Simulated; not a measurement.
# Hg10Li5Se20, PBE: a self-consistent calculation at fixed positions

Program: an electronic-structure code (development build), plane waves with its own PAW datasets. The cell is a slab in vacuum. It was generated, and needn't be a real material.

## Input

Lengths are in Å, energies in eV and positions fractional. Keys for the starting density, mixing and convergence are left out.

```yaml
crystal:
  lattice:
    - [5.708662, 0.0, 0.0]
    - [2.805734, -6.063745, 0.0]
    - [0.0, 0.0, 40.25180351]
  atoms:
    - { symbol: Hg, position: [0.700931, 0.599783, 0.22816694] }
    - { symbol: Hg, position: [0.47854, 0.973344, 0.34353939] }
    - { symbol: Hg, position: [0.241852, 0.371043, 0.46648666] }
    - { symbol: Hg, position: [0.005423, 0.75493, 0.59072195] }
    - { symbol: Hg, position: [0.801193, 0.089624, 0.70870393] }
    - { symbol: Hg, position: [0.390568, 0.178672, 0.25962018] }
    - { symbol: Hg, position: [0.16317, 0.568408, 0.38011114] }
    - { symbol: Hg, position: [0.939967, 0.956026, 0.5003619] }
    - { symbol: Hg, position: [0.72336, 0.324514, 0.62083531] }
    - { symbol: Hg, position: [0.555263, 0.699982, 0.74108846] }
    - { symbol: Li, position: [0.077041, 0.780966, 0.28823247] }
    - { symbol: Li, position: [0.868078, 0.152823, 0.4084138] }
    - { symbol: Li, position: [0.634855, 0.522464, 0.52891513] }
    - { symbol: Li, position: [0.415119, 0.921193, 0.6495681] }
    - { symbol: Li, position: [0.218796, 0.283227, 0.77307] }
    - { symbol: Se, position: [0.965195, 0.504292, 0.28389921] }
    - { symbol: Se, position: [0.727876, 0.889317, 0.3998191] }
    - { symbol: Se, position: [0.518848, 0.263871, 0.52213514] }
    - { symbol: Se, position: [0.263577, 0.634481, 0.64790981] }
    - { symbol: Se, position: [0.083481, 0.012293, 0.76618067] }
    - { symbol: Se, position: [0.219023, 0.910121, 0.24336846] }
    - { symbol: Se, position: [0.000513, 0.287816, 0.36070564] }
    - { symbol: Se, position: [0.782701, 0.682409, 0.48434001] }
    - { symbol: Se, position: [0.555932, 0.051117, 0.60131729] }
    - { symbol: Se, position: [0.331711, 0.417507, 0.72319521] }
    - { symbol: Se, position: [0.622612, 0.288205, 0.21117066] }
    - { symbol: Se, position: [0.401935, 0.640357, 0.33041272] }
    - { symbol: Se, position: [0.18149, 0.034775, 0.44786083] }
    - { symbol: Se, position: [0.958895, 0.400495, 0.56971401] }
    - { symbol: Se, position: [0.754219, 0.782628, 0.69090165] }
    - { symbol: Se, position: [0.719927, 0.098437, 0.30725252] }
    - { symbol: Se, position: [0.516147, 0.478629, 0.42449634] }
    - { symbol: Se, position: [0.302247, 0.868738, 0.54433372] }
    - { symbol: Se, position: [0.120957, 0.205195, 0.66365718] }
    - { symbol: Se, position: [0.832888, 0.610149, 0.78882934] }
kpoints:
  mp_grid: { grid: [4, 3, 1], shift: [0.0, 0.0, 0.0] }
magnetization:
  spin_polarized: false
scf:
  occupations: { method: methfessel_paxton, width: 0.1861 }
  lower_state_search: "off"
hamiltonian:
  pseudopotentials: { kind: paw }
  xc: pbe
efield:
  axis: 3
  dipole_correction: true
basis:
  ecutwfc: 420
```

## Result

- Free energy: -248536.1200 eV per cell, -7101.0320 eV per atom (its zero depends on the PAW datasets)
- Energy extrapolated to zero smearing: -248536.1161 eV per cell
- Valence electrons: 535
- k-points at the start of the run: 7
- Spin: not polarised

Electrons near each atom are the smooth valence density's integral over a sphere (radii in Å: Hg 1.40, Li 1.40, Se 1.40). The spheres may overlap, only waves up to 11 Å⁻¹ are summed, and the values aren't ionic charges.

| Atom | Electrons |
|---|---|
| Hg 1 | 18.60 |
| Hg 2 | 18.77 |
| Hg 3 | 18.66 |
| Hg 4 | 18.61 |
| Hg 5 | 18.68 |
| Hg 6 | 18.69 |
| Hg 7 | 18.69 |
| Hg 8 | 18.71 |
| Hg 9 | 18.61 |
| Hg 10 | 18.68 |
| Li 11 | 3.45 |
| Li 12 | 3.43 |
| Li 13 | 3.50 |
| Li 14 | 3.62 |
| Li 15 | 2.98 |
| Se 16 | 14.91 |
| Se 17 | 14.91 |
| Se 18 | 14.96 |
| Se 19 | 14.81 |
| Se 20 | 14.83 |
| Se 21 | 14.94 |
| Se 22 | 14.87 |
| Se 23 | 14.94 |
| Se 24 | 14.94 |
| Se 25 | 14.80 |
| Se 26 | 14.91 |
| Se 27 | 14.94 |
| Se 28 | 14.93 |
| Se 29 | 14.87 |
| Se 30 | 15.17 |
| Se 31 | 15.03 |
| Se 32 | 14.91 |
| Se 33 | 14.81 |
| Se 34 | 14.87 |
| Se 35 | 14.88 |

Long-wave Fourier components of the smooth valence density, as its integral over the cell times exp(-iG·r), in electrons:

| h k l | d, Å | Re | Im |
|---|---|---|---|
| 0 0 1 | 40.252 | -268 | -9.26 |
| 0 0 2 | 20.126 | -86.8 | -2.29 |
| 0 0 3 | 13.417 | 57.7 | 6.32 |
| 0 0 4 | 10.063 | 67.3 | 5.52 |
| 0 0 5 | 8.050 | -1.14 | -0.63 |
| 0 0 6 | 6.709 | -42.5 | -11.4 |
| 0 1 0 | 6.064 | -0.14 | 0.96 |
| 0 1 1 | 5.996 | -26.7 | 7.82 |
| 0 1 -1 | 5.996 | 11.9 | -2.56 |
| 0 1 2 | 5.806 | -6.90 | -9.04 |
| 0 1 -2 | 5.806 | 16.9 | 1.19 |
| 0 0 7 | 5.750 | -34.4 | -10.5 |
| 0 1 3 | 5.526 | 28.8 | 2.99 |
| 0 1 -3 | 5.526 | -15.4 | -9.71 |

This state isn't known to be the ground state.
